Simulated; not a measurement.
# Ba3Sb4Li4, a composed functional: a self-consistent calculation at fixed positions

Program: an electronic-structure code (development build), plane waves with its own PAW datasets. The cell is a known structure type with other elements put in, at an estimated volume. It was generated, and needn't be a real material.

## Input

Lengths are in Å, energies in eV and positions fractional. Keys for the starting density, mixing and convergence are left out.

```yaml
crystal:
  lattice:
    - [0.0, 7.464644, 0.0]
    - [4.894292, 0.0, 0.0]
    - [2.447146, 3.732322, -8.138944]
  atoms:
    - { symbol: Ba, position: [0.0, 0.0, 0.0] }
    - { symbol: Ba, position: [0.6315, 0.1315, 0.737] }
    - { symbol: Ba, position: [0.3685, 0.8685, 0.263] }
    - { symbol: Sb, position: [0.67334, 0.5, 0.0] }
    - { symbol: Sb, position: [0.32666, 0.5, 0.0] }
    - { symbol: Sb, position: [0.21219, 0.21219, 0.57562] }
    - { symbol: Sb, position: [0.78781, 0.78781, 0.42438] }
    - { symbol: Li, position: [0.6221, 0.3211, 0.3578] }
    - { symbol: Li, position: [0.0201, 0.3211, 0.3578] }
    - { symbol: Li, position: [0.3779, 0.6789, 0.6422] }
    - { symbol: Li, position: [0.9799, 0.6789, 0.6422] }
kpoints:
  mp_grid: { grid: [3, 4, 3], shift: [0.0, 0.5, 0.5] }
magnetization:
  spin_polarized: false
scf:
  occupations: { method: fermi_dirac }
  lower_state_search: "off"
hamiltonian:
  pseudopotentials: { kind: paw }
  xc:
    exchange: { pbe: { weight: 1.0, kappa: 0.759, mu: 0.1873 } }
    correlation: lda
basis:
  ecutwfc: 420
```

## Result

- Free energy: -44832.7669 eV per cell, -4075.7061 eV per atom (its zero depends on the PAW datasets)
- Energy extrapolated to zero smearing: -44832.7636 eV per cell
- Valence electrons: 102
- k-points at the start of the run: 12
- Spin: not polarised

Electrons near each atom are the smooth valence density's integral over a sphere (radii in Å: Ba 1.40, Sb 1.40, Li 1.40). The spheres may overlap, only waves up to 11 Å⁻¹ are summed, and the values aren't ionic charges.

| Atom | Electrons |
|---|---|
| Ba 1 | 7.40 |
| Ba 2 | 7.43 |
| Ba 3 | 7.43 |
| Sb 4 | 13.37 |
| Sb 5 | 13.37 |
| Sb 6 | 13.28 |
| Sb 7 | 13.28 |
| Li 8 | 2.63 |
| Li 9 | 2.63 |
| Li 10 | 2.63 |
| Li 11 | 2.63 |

Long-wave Fourier components of the smooth valence density, as its integral over the cell times exp(-iG·r), in electrons:

| h k l | d, Å | Re | Im |
|---|---|---|---|
| 0 0 1 | 8.139 | 3.11 | 0.00 |
| 1 0 0 | 6.785 | -7.45 | 0.00 |
| 1 0 1 | 6.785 | -7.45 | 0.00 |
| 0 1 0 | 4.687 | -7.66 | 0.00 |
| 0 1 1 | 4.687 | -7.66 | 0.00 |
| 1 0 -1 | 4.389 | -13.8 | 0.00 |
| 1 0 2 | 4.389 | -13.8 | 0.00 |
| 1 1 1 | 4.093 | 24.7 | 0.00 |
| 1 -1 0 | 4.093 | 24.7 | 0.00 |
| 0 0 2 | 4.069 | 28.0 | 0.00 |
| 2 0 1 | 3.732 | 16.6 | 0.00 |
| 1 1 0 | 3.657 | -1.90 | 0.00 |
| 1 1 2 | 3.657 | -1.90 | 0.00 |
| 1 -1 1 | 3.657 | -1.90 | 0.00 |

This state isn't known to be the ground state.
